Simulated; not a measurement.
# NaF6P, a composed functional: a self-consistent calculation at fixed positions

Program: an electronic-structure code (development build), plane waves with its own PAW datasets. The cell is strained, with displaced atoms. It was generated, and needn't be a real material.

## Input

Lengths are in Å, energies in eV and positions fractional. Keys for the starting density, mixing and convergence are left out.

```yaml
crystal:
  lattice:
    - [0.043471, 3.832795, 3.860805]
    - [3.851473, 0.051657, 3.852619]
    - [3.877327, 3.850463, 0.025803]
  atoms:
    - { symbol: Na, position: [0.507514, 0.498197, 0.494568] }
    - { symbol: F, position: [0.810228, 0.207931, 0.190281] }
    - { symbol: F, position: [0.202537, 0.802931, 0.193789] }
    - { symbol: F, position: [0.210124, 0.808961, 0.771605] }
    - { symbol: F, position: [0.791289, 0.212188, 0.789561] }
    - { symbol: F, position: [0.229572, 0.194375, 0.791526] }
    - { symbol: F, position: [0.802199, 0.774641, 0.210685] }
    - { symbol: P, position: [0.992159, 0.987866, 0.00342] }
kpoints:
  mp_grid: { grid: [2, 3, 2], shift: [0, 0, 0] }
magnetization:
  spin_polarized: false
scf:
  occupations: { method: fermi_dirac }
hamiltonian:
  pseudopotentials: { kind: paw }
  xc:
    exchange: pbe
    correlation: pbe
    exx: { coeff: 0.452, omega: 0.333 }
basis:
  ecutwfc: 420
```

## Result

The hybrid ran on the mesh above. Its free energy and density were then corrected to a 4×4×4 mesh, by adding the change that a PBE run showed between the two meshes.

- Free energy: -7096.6401 eV per cell, -887.0800 eV per atom (its zero depends on the PAW datasets)
- Valence electrons: 56
- k-points at the start of the run: 8
- Spin: not polarised

Electrons near each atom are the smooth valence density's integral over a sphere (radii in Å: Na 1.40, F 0.96, P 1.39). The spheres may overlap, only waves up to 11 Å⁻¹ are summed, and the values aren't ionic charges.

| Atom | Electrons |
|---|---|
| Na 1 | 8.39 |
| F 2 | 6.93 |
| F 3 | 6.97 |
| F 4 | 6.92 |
| F 5 | 6.92 |
| F 6 | 6.87 |
| F 7 | 6.93 |
| P 8 | 11.90 |

Long-wave Fourier components of the smooth valence density, as its integral over the cell times exp(-iG·r), in electrons:

| h k l | d, Å | Re | Im |
|---|---|---|---|
| 1 1 1 | 4.474 | 4.82 | 0.24 |
| 0 0 1 | 4.434 | 5.15 | 0.34 |
| 1 0 0 | 4.407 | 5.26 | -0.09 |
| 0 1 0 | 4.394 | 5.65 | -0.06 |
| 1 1 0 | 3.844 | 22.7 | -1.74 |
| 0 1 1 | 3.842 | 23.4 | 0.92 |
| 1 0 1 | 3.815 | 23.4 | -1.39 |
| 1 1 2 | 2.732 | 0.27 | -1.66 |
| 1 2 1 | 2.723 | -0.10 | -0.36 |
| 2 1 1 | 2.720 | -0.24 | -0.15 |
| 1 0 -1 | 2.711 | 0.01 | 1.67 |
| 0 1 -1 | 2.696 | -0.02 | -1.88 |
| 1 -1 0 | 2.683 | 0.47 | -2.92 |
| 1 2 2 | 2.332 | -7.24 | -0.40 |

This state isn't known to be the ground state.
